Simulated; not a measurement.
# Yb3Li3Rh3, PBE +U: a self-consistent calculation at fixed positions

Program: an electronic-structure code (development build), plane waves with its own PAW datasets. The cell is a known structure type with other elements put in, at an estimated volume. It was generated, and needn't be a real material.

## Input

Lengths are in Å, energies in eV and positions fractional. Keys for the starting density, mixing and convergence are left out.

```yaml
crystal:
  lattice:
    - [2.18572265, 3.78577999, 0.0]
    - [-2.18572265, 3.78577999, 0.0]
    - [0.0, 0.0, 9.7073114]
  atoms:
    - { symbol: Yb, position: [0.0, 0.0, 0.3334] }
    - { symbol: Yb, position: [0.0, 0.0, 0.6666] }
    - { symbol: Yb, position: [0.0, 0.0, 0.0] }
    - { symbol: Li, position: [0.3333, 0.3334, 0.196] }
    - { symbol: Li, position: [0.3334, 0.3333, 0.804] }
    - { symbol: Li, position: [0.6667, 0.6666, 0.5] }
    - { symbol: Rh, position: [0.6667, 0.6666, 0.1544] }
    - { symbol: Rh, position: [0.6666, 0.6667, 0.8456] }
    - { symbol: Rh, position: [0.3333, 0.3334, 0.5] }
kpoints:
  mp_grid: { grid: [5, 5, 2], shift: [0.0, 0.0, 0.5] }
magnetization:
  spin_polarized: true
scf:
  occupations: { method: fermi_dirac }
hamiltonian:
  pseudopotentials: { kind: paw }
  xc: pbe
  hubbard:
    projectors: all-electron-ortho-atomic
    sites:
      - { species: Rh, l: d, u_eff: 2.43 }
      - { species: Yb, l: f, u_eff: 3.72 }
basis:
  ecutwfc: 420
```

## Result

- Free energy: -61204.6448 eV per cell, -6800.5161 eV per atom (its zero depends on the PAW datasets)
- Energy extrapolated to zero smearing: -61204.5412 eV per cell
- Valence electrons: 132
- k-points at the start of the run: 25
- Spin: collinear, with every site's spin moment under 0.01 μB

Electrons near each atom are the smooth valence density's integral over a sphere (radii in Å: Yb 1.40, Li 1.40, Rh 1.40). The spheres may overlap, only waves up to 11 Å⁻¹ are summed, and the values aren't ionic charges.

| Atom | Electrons |
|---|---|
| Yb 1 | 22.19 |
| Yb 2 | 22.19 |
| Yb 3 | 22.20 |
| Li 4 | 3.04 |
| Li 5 | 3.04 |
| Li 6 | 3.06 |
| Rh 7 | 16.30 |
| Rh 8 | 16.30 |
| Rh 9 | 16.33 |

Long-wave Fourier components of the smooth valence density, as its integral over the cell times exp(-iG·r), in electrons:

| h k l | d, Å | Re | Im |
|---|---|---|---|
| 0 0 1 | 9.707 | 1.15 | 0.00 |
| 0 0 2 | 4.854 | 2.65 | 0.00 |
| 1 0 0 | 3.786 | 33.3 | 9.19 |
| 0 1 0 | 3.786 | 33.3 | 9.19 |
| 1 1 0 | 3.786 | 33.3 | -9.19 |
| 1 0 1 | 3.527 | -0.44 | 19.6 |
| 1 0 -1 | 3.527 | -0.45 | 19.6 |
| 0 1 1 | 3.527 | -0.44 | 19.6 |
| 0 1 -1 | 3.527 | -0.44 | 19.5 |
| 1 1 1 | 3.527 | -0.44 | -19.6 |
| 1 1 -1 | 3.527 | -0.44 | -19.6 |
| 0 0 3 | 3.236 | 12.6 | 0.00 |
| 0 1 2 | 2.985 | -0.95 | -11.9 |
| 0 1 -2 | 2.985 | -0.95 | -11.9 |

This state isn't known to be the ground state.
